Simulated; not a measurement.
# O2Pt, PBE: a self-consistent calculation at fixed positions

Program: an electronic-structure code (development build), plane waves with its own PAW datasets. The cell is a slab in vacuum. It was generated, and needn't be a real material.

## Input

Lengths are in Å, energies in eV and positions fractional. Keys for the starting density, mixing and convergence are left out.

```yaml
crystal:
  lattice:
    - [3.14779, 0.0, 0.0]
    - [1.572482, -2.726222, 0.0]
    - [0.0, 0.0, 15.362439]
  atoms:
    - { symbol: O, position: [0.655423, 0.692454, 0.217172] }
    - { symbol: O, position: [0.342513, 0.358345, 0.069991] }
    - { symbol: Pt, position: [0.000254, 0.037921, 0.122184] }
kpoints:
  mp_grid: { grid: [7, 7, 1], shift: [0.0, 0.0, 0.0] }
magnetization:
  spin_polarized: false
scf:
  occupations: { method: fermi_dirac }
  lower_state_search: "off"
hamiltonian:
  pseudopotentials: { kind: paw }
  xc: pbe
basis:
  ecutwfc: 420
```

## Result

- Free energy: -13652.6318 eV per cell, -4550.8773 eV per atom (its zero depends on the PAW datasets)
- Energy extrapolated to zero smearing: -13652.6291 eV per cell
- Valence electrons: 30
- k-points at the start of the run: 25
- Spin: not polarised

Electrons near each atom are the smooth valence density's integral over a sphere (radii in Å: O 0.95, Pt 1.40). The spheres may overlap, only waves up to 11 Å⁻¹ are summed, and the values aren't ionic charges.

| Atom | Electrons |
|---|---|
| O 1 | 5.33 |
| O 2 | 5.70 |
| Pt 3 | 17.10 |

Long-wave Fourier components of the smooth valence density, as the integral over the cell of the density times exp(-iG·r), in electrons:

| h k l | d, Å | Re | Im |
|---|---|---|---|
| 0 0 1 | 15.362 | 19.2 | -20.5 |
| 0 0 2 | 7.681 | -1.05 | -23.0 |
| 0 0 3 | 5.121 | -11.5 | -11.7 |
| 0 0 4 | 3.841 | -10.3 | -2.13 |
| 0 0 5 | 3.072 | -7.11 | 1.13 |
| 1 0 0 | 2.727 | 5.26 | -0.13 |
| 0 1 0 | 2.726 | 5.47 | -1.74 |
| 1 1 0 | 2.725 | 5.92 | -1.68 |
| 1 0 1 | 2.685 | 6.22 | -5.97 |
| 1 0 -1 | 2.685 | 2.67 | 1.13 |
| 0 1 1 | 2.684 | 4.85 | -7.75 |
| 0 1 -1 | 2.684 | 3.38 | 0.28 |
| 1 1 1 | 2.684 | 2.01 | -2.52 |
| 1 1 -1 | 2.684 | 8.25 | 4.92 |

This state isn't known to be the ground state.
